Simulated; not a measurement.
# K2TiF6, LDA: a self-consistent calculation at fixed positions

Program: an electronic-structure code (development build), plane waves with its own PAW datasets. The cell is a slab in vacuum. It was generated, and needn't be a real material.

## Input

Lengths are in Å, energies in eV and positions fractional. Keys for the starting density, mixing and convergence are left out.

```yaml
crystal:
  lattice:
    - [4.403702, 0.0, 0.0]
    - [0.106305, -5.719613, 0.0]
    - [0.0, 0.0, 20.5040222]
  atoms:
    - { symbol: K, position: [0.742742, 0.751738, 0.58544719] }
    - { symbol: K, position: [0.302354, 0.775213, 0.42448939] }
    - { symbol: Ti, position: [0.000705, 0.265202, 0.50030532] }
    - { symbol: F, position: [0.205015, 0.472372, 0.54610605] }
    - { symbol: F, position: [0.217864, 0.234838, 0.41455281] }
    - { symbol: F, position: [0.186864, 0.999154, 0.54024363] }
    - { symbol: F, position: [0.776468, 0.232439, 0.57635434] }
    - { symbol: F, position: [0.737832, 0.015406, 0.45400119] }
    - { symbol: F, position: [0.805995, 0.492943, 0.46148621] }
kpoints:
  mp_grid: { grid: [4, 3, 1], shift: [0.0, 0.0, 0.0] }
magnetization:
  spin_polarized: true
  magnetic_field: -3.64
scf:
  occupations: { method: cold, width: 0.0438 }
hamiltonian:
  pseudopotentials: { kind: paw }
  xc: lda
efield:
  axis: 3
  dipole_correction: true
basis:
  ecutwfc: 420
```

## Result

- Free energy: -10216.1276 eV per cell, -1135.1253 eV per atom (its zero depends on the PAW datasets)
- Energy extrapolated to zero smearing: -10216.1276 eV per cell
- Valence electrons: 72
- k-points at the start of the run: 7
- Spin: collinear, with every site's spin moment under 0.01 μB

Electrons near each atom are the smooth valence density's integral over a sphere (radii in Å: K 1.40, Ti 1.40, F 0.96). The spheres may overlap, only waves up to 11 Å⁻¹ are summed, and the values aren't ionic charges.

| Atom | Electrons |
|---|---|
| K 1 | 7.81 |
| K 2 | 7.84 |
| Ti 3 | 12.63 |
| F 4 | 6.73 |
| F 5 | 6.64 |
| F 6 | 6.70 |
| F 7 | 6.70 |
| F 8 | 6.66 |
| F 9 | 6.74 |

Long-wave Fourier components of the smooth valence density, as its integral over the cell times exp(-iG·r), in electrons:

| h k l | d, Å | Re | Im |
|---|---|---|---|
| 0 0 1 | 20.504 | -66.4 | 0.17 |
| 0 0 2 | 10.252 | 51.2 | -0.26 |
| 0 0 3 | 6.835 | -30.6 | 0.24 |
| 0 1 0 | 5.720 | 1.92 | -10.8 |
| 0 1 1 | 5.509 | -2.25 | 9.77 |
| 0 1 -1 | 5.509 | -0.88 | 11.7 |
| 0 0 4 | 5.126 | 9.94 | -0.14 |
| 0 1 2 | 4.995 | 1.40 | -8.76 |
| 0 1 -2 | 4.995 | -0.15 | -12.1 |
| 1 0 0 | 4.403 | 14.7 | 0.69 |
| 0 1 3 | 4.386 | 0.62 | 7.86 |
| 0 1 -3 | 4.386 | 0.61 | 11.7 |
| 1 0 1 | 4.305 | -20.1 | 0.76 |
| 1 0 -1 | 4.305 | -8.65 | -2.01 |

This state isn't known to be the ground state.
